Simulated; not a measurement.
# Cu6As2S7, a composed functional: a self-consistent calculation at fixed positions

Program: an electronic-structure code (development build), plane waves with its own PAW datasets. The cell is a crystal's, with a point defect. It was generated, and needn't be a real material.

## Input

Lengths are in Å, energies in eV and positions fractional. Keys for the starting density, mixing and convergence are left out.

```yaml
crystal:
  lattice:
    - [7.673827, -0.144719, 0.070598]
    - [-0.125737, 6.513103, -0.195111]
    - [0.058645, -0.186546, 6.008508]
  atoms:
    - { symbol: Cu, position: [0.993118, 0.156431, 0.491309] }
    - { symbol: Cu, position: [0.494024, 0.839475, 0.001304] }
    - { symbol: Cu, position: [0.241661, 0.324757, 0.990697] }
    - { symbol: Cu, position: [0.252293, 0.668606, 0.484628] }
    - { symbol: Cu, position: [0.755398, 0.333076, 0.002627] }
    - { symbol: Cu, position: [0.741631, 0.660642, 0.487541] }
    - { symbol: As, position: [0.005169, 0.819571, 0.997347] }
    - { symbol: As, position: [0.497972, 0.165528, 0.503116] }
    - { symbol: S, position: [0.005907, 0.826694, 0.63774] }
    - { symbol: S, position: [0.503375, 0.182552, 0.129062] }
    - { symbol: S, position: [0.993524, 0.147632, 0.123439] }
    - { symbol: S, position: [0.500958, 0.856357, 0.619245] }
    - { symbol: S, position: [0.251042, 0.345295, 0.625332] }
    - { symbol: S, position: [0.237839, 0.667226, 0.115279] }
    - { symbol: S, position: [0.753445, 0.66854, 0.122365] }
kpoints:
  mp_grid: { grid: [3, 3, 3], shift: [0.0, 0.5, 0.0] }
magnetization:
  spin_polarized: false
scf:
  occupations: { method: fermi_dirac }
  lower_state_search: "off"
hamiltonian:
  pseudopotentials: { kind: paw }
  xc: { exchange: { slater: 0.19, rpw86: 0.81 }, correlation: lda }
total_charge: 1
basis:
  ecutwfc: 420
```

## Result

- Free energy: -56214.4336 eV per cell, -3747.6289 eV per atom (its zero depends on the PAW datasets)
- Energy extrapolated to zero smearing: -56214.3393 eV per cell
- Valence electrons: 185
- k-points at the start of the run: 14
- Spin: not polarised

Electrons near each atom are the smooth valence density's integral over a sphere (radii in Å: Cu 1.40, As 1.40, S 1.32). The spheres may overlap, only waves up to 11 Å⁻¹ are summed, and the values aren't ionic charges.

| Atom | Electrons |
|---|---|
| Cu 1 | 18.47 |
| Cu 2 | 18.59 |
| Cu 3 | 18.69 |
| Cu 4 | 18.71 |
| Cu 5 | 18.51 |
| Cu 6 | 18.46 |
| As 7 | 14.46 |
| As 8 | 14.17 |
| S 9 | 5.48 |
| S 10 | 5.46 |
| S 11 | 5.48 |
| S 12 | 5.51 |
| S 13 | 5.43 |
| S 14 | 5.50 |
| S 15 | 5.47 |

Long-wave Fourier components of the smooth valence density, as its integral over the cell times exp(-iG·r), in electrons:

| h k l | d, Å | Re | Im |
|---|---|---|---|
| 1 0 0 | 7.669 | 0.72 | -5.68 |
| 0 1 0 | 6.500 | -0.49 | 4.43 |
| 0 0 1 | 6.000 | 3.90 | -6.03 |
| 1 -1 0 | 5.053 | 1.09 | 8.25 |
| 1 1 0 | 4.870 | -2.78 | -6.37 |
| 1 0 1 | 4.765 | -1.04 | 1.09 |
| 1 0 -1 | 4.686 | -10.1 | 2.17 |
| 0 1 -1 | 4.548 | -1.47 | -12.7 |
| 0 1 1 | 4.282 | -1.92 | -8.31 |
| 1 -1 1 | 3.981 | -9.69 | -0.02 |
| 1 1 -1 | 3.846 | -2.14 | 2.65 |
| 2 0 0 | 3.834 | -5.57 | -0.27 |
| 1 -1 -1 | 3.758 | -8.28 | -4.79 |
| 1 1 1 | 3.719 | -8.24 | -6.20 |

This state isn't known to be the ground state.
